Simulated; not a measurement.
# Na4Hg4, PBE: a self-consistent calculation at fixed positions

Program: an electronic-structure code (development build), plane waves with its own PAW datasets. The cell is strained, with displaced atoms. It was generated, and needn't be a real material.

## Input

Lengths are in Å, energies in eV and positions fractional. Keys for the starting density, mixing and convergence are left out.

```yaml
crystal:
  lattice:
    - [3.6329, 5.543943, 0.144067]
    - [3.712335, -5.596875, 0.004285]
    - [-0.107498, -0.067494, -5.407748]
  atoms:
    - { symbol: Na, position: [0.377884, 0.619396, 0.745057] }
    - { symbol: Na, position: [0.594716, 0.373791, 0.320411] }
    - { symbol: Hg, position: [0.30209, 0.128256, 0.755916] }
    - { symbol: Hg, position: [0.711001, 0.869693, 0.207805] }
    - { symbol: Hg, position: [0.078909, 0.291595, 0.223176] }
    - { symbol: Hg, position: [0.879856, 0.678588, 0.75634] }
    - { symbol: Na, position: [0.824376, 0.170582, 0.770054] }
    - { symbol: Na, position: [0.197423, 0.779378, 0.262003] }
kpoints:
  mp_grid: { grid: [3, 3, 4], shift: [0.0, 0.5, 0.0] }
magnetization:
  spin_polarized: false
scf:
  occupations: { method: cold, width: 0.0668 }
  lower_state_search: "off"
hamiltonian:
  pseudopotentials: { kind: paw }
  xc: pbe
basis:
  ecutwfc: 420
```

## Result

- Free energy: -61201.2084 eV per cell, -7650.1511 eV per atom (its zero depends on the PAW datasets)
- Energy extrapolated to zero smearing: -61201.2078 eV per cell
- Valence electrons: 116
- k-points at the start of the run: 19
- Spin: not polarised

Electrons near each atom are the smooth valence density's integral over a sphere (radii in Å: Na 1.40, Hg 1.40). The spheres may overlap, only waves up to 11 Å⁻¹ are summed, and the values aren't ionic charges.

| Atom | Electrons |
|---|---|
| Na 1 | 8.25 |
| Na 2 | 8.25 |
| Hg 3 | 18.52 |
| Hg 4 | 18.55 |
| Hg 5 | 18.55 |
| Hg 6 | 18.53 |
| Na 7 | 8.29 |
| Na 8 | 8.25 |

Long-wave Fourier components of the smooth valence density, as its integral over the cell times exp(-iG·r), in electrons:

| h k l | d, Å | Re | Im |
|---|---|---|---|
| 0 1 0 | 6.172 | 5.81 | -0.40 |
| 1 0 0 | 6.087 | 12.2 | 2.60 |
| 1 -1 0 | 5.569 | 17.0 | 2.27 |
| 0 0 1 | 5.403 | 5.46 | 1.54 |
| 1 0 -1 | 4.139 | -2.01 | 4.66 |
| 0 1 -1 | 4.106 | 7.59 | 2.11 |
| 0 1 1 | 4.026 | 2.28 | 0.53 |
| 1 0 1 | 3.949 | 10.9 | -0.04 |
| 1 -1 -1 | 3.928 | -28.4 | 7.05 |
| 1 -1 1 | 3.829 | 32.9 | 10.0 |
| 1 1 0 | 3.670 | -20.8 | -1.63 |
| 1 -2 0 | 3.333 | -3.59 | 5.06 |
| 2 -1 0 | 3.293 | -10.1 | 10.5 |
| 1 1 -1 | 3.095 | -7.45 | 2.71 |

This state isn't known to be the ground state.
